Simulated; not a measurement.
# Cu2Si2Sr, PBE with spin-orbit coupling: a self-consistent calculation at fixed positions

Program: an electronic-structure code (development build), plane waves with its own PAW datasets. The cell is strained, with displaced atoms. It was generated, and needn't be a real material.

## Input

Lengths are in Å, energies in eV and positions fractional. Keys for the starting density, mixing and convergence are left out.

```yaml
crystal:
  lattice:
    - [0.015676, 4.243817, -0.044537]
    - [4.317573, 0.015676, 0.029343]
    - [2.131693, 2.182766, -5.191576]
  atoms:
    - { symbol: Cu, position: [0.698562, 0.243191, 0.482153], spin: 1, spin_axis: [0.354, 0.36248, -0.86214] }
    - { symbol: Cu, position: [0.21181, 0.670812, 0.521548], spin: 1, spin_axis: [0.354, 0.36248, -0.86214] }
    - { symbol: Si, position: [0.304948, 0.355692, 0.237014] }
    - { symbol: Si, position: [0.641423, 0.605304, 0.7771] }
    - { symbol: Sr, position: [0.009379, 0.964601, 0.027194] }
kpoints:
  mp_grid: { grid: [5, 5, 4], shift: [0.5, 0.0, 0.5] }
magnetization:
  noncollinear: true
  spin_orbit: true
scf:
  occupations: { method: fermi_dirac }
hamiltonian:
  pseudopotentials: { kind: paw_fr }
  xc: pbe
basis:
  ecutwfc: 420
```

## Result

- Free energy: -18068.6077 eV per cell, -3613.7215 eV per atom (its zero depends on the PAW datasets)
- Energy extrapolated to zero smearing: -18068.5733 eV per cell
- Valence electrons: 56
- k-points at the start of the run: 100
- Spin: spinor wavefunctions, with every site's spin moment under 0.01 μB

Electrons near each atom are the smooth valence density's integral over a sphere (radii in Å: Cu 1.40, Si 1.40, Sr 1.40). The spheres may overlap, only waves up to 11 Å⁻¹ are summed, and the values aren't ionic charges.

| Atom | Electrons |
|---|---|
| Cu 1 | 18.52 |
| Cu 2 | 18.56 |
| Si 3 | 3.39 |
| Si 4 | 3.32 |
| Sr 5 | 8.12 |

Long-wave Fourier components of the smooth valence density, as its integral over the cell times exp(-iG·r), in electrons:

| h k l | d, Å | Re | Im |
|---|---|---|---|
| 0 0 1 | 5.183 | -26.2 | -0.90 |
| 0 1 0 | 4.005 | -3.82 | -0.94 |
| 0 1 1 | 3.966 | 6.25 | 0.94 |
| 1 0 1 | 3.956 | 7.50 | -0.43 |
| 1 0 0 | 3.898 | 2.94 | -1.06 |
| 1 1 1 | 3.038 | -18.4 | -14.6 |
| 1 -1 0 | 3.015 | -21.6 | -1.50 |
| 0 1 -1 | 2.716 | 13.8 | 4.35 |
| 1 0 2 | 2.707 | -3.58 | -3.57 |
| 0 1 2 | 2.680 | 5.21 | -0.31 |
| 1 0 -1 | 2.652 | 2.77 | -0.02 |
| 1 -1 1 | 2.634 | 29.2 | -1.69 |
| 1 1 2 | 2.627 | 27.9 | 13.2 |
| 1 1 0 | 2.615 | 26.2 | 14.5 |

This state isn't known to be the ground state.
